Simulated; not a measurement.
# Li2Sn2P2O2, PBE with spin-orbit coupling: a self-consistent calculation at fixed positions

Program: an electronic-structure code (development build), plane waves with its own PAW datasets. The cell is a known structure type with other elements put in, at an estimated volume. It was generated, and needn't be a real material.

## Input

Lengths are in Å, energies in eV and positions fractional. Keys for the starting density, mixing and convergence are left out.

```yaml
crystal:
  lattice:
    - [3.843038, 0.0, 0.0]
    - [0.0, 3.843038, 0.0]
    - [0.0, 0.0, 8.35861]
  atoms:
    - { symbol: Li, position: [0.25, 0.25, 0.66522] }
    - { symbol: Li, position: [0.75, 0.75, 0.33478] }
    - { symbol: Sn, position: [0.75, 0.25, 0.0] }
    - { symbol: Sn, position: [0.25, 0.75, 0.0] }
    - { symbol: P, position: [0.25, 0.25, 0.1782] }
    - { symbol: P, position: [0.75, 0.75, 0.8218] }
    - { symbol: O, position: [0.75, 0.25, 0.5] }
    - { symbol: O, position: [0.25, 0.75, 0.5] }
kpoints:
  mp_grid: { grid: [5, 5, 2], shift: [0.5, 0.5, 0.5] }
magnetization:
  noncollinear: true
  spin_orbit: true
scf:
  occupations: { method: fermi_dirac }
hamiltonian:
  pseudopotentials: { kind: paw_fr }
  xc: pbe
basis:
  ecutwfc: 420
```

## Result

- Free energy: -15098.0042 eV per cell, -1887.2505 eV per atom (its zero depends on the PAW datasets)
- Energy extrapolated to zero smearing: -15097.9081 eV per cell
- Valence electrons: 56
- k-points at the start of the run: 6
- Spin: spinor wavefunctions, with every site's spin moment under 0.01 μB

Electrons near each atom are the smooth valence density's integral over a sphere (radii in Å: Li 1.40, Sn 1.40, P 1.39, O 0.95). The spheres may overlap, only waves up to 11 Å⁻¹ are summed, and the values aren't ionic charges.

| Atom | Electrons |
|---|---|
| Li 1 | 2.55 |
| Li 2 | 2.55 |
| Sn 3 | 12.98 |
| Sn 4 | 12.98 |
| P 5 | 4.81 |
| P 6 | 4.81 |
| O 7 | 5.27 |
| O 8 | 5.27 |

Long-wave Fourier components of the smooth valence density, as its integral over the cell times exp(-iG·r), in electrons:

| h k l | d, Å | Re | Im |
|---|---|---|---|
| 0 0 1 | 8.359 | 14.8 | 0.00 |
| 0 0 2 | 4.179 | 25.5 | 0.00 |
| 0 1 1 | 3.492 | -0.84 | 0.00 |
| 0 1 -1 | 3.492 | 0.84 | 0.00 |
| 1 0 1 | 3.492 | -0.84 | 0.00 |
| 1 0 -1 | 3.492 | 0.84 | 0.00 |
| 0 1 2 | 2.829 | -5.67 | 0.00 |
| 0 1 -2 | 2.829 | 5.67 | 0.00 |
| 1 0 2 | 2.829 | -5.67 | 0.00 |
| 1 0 -2 | 2.829 | 5.67 | 0.00 |
| 0 0 3 | 2.786 | 7.65 | 0.00 |
| 1 1 0 | 2.717 | 16.8 | 0.00 |
| 1 -1 0 | 2.717 | -16.8 | 0.00 |
| 1 1 1 | 2.584 | 6.97 | 0.00 |

A later search on this cell and these settings reached a state 27 meV per atom lower, so the state above isn't the ground state.
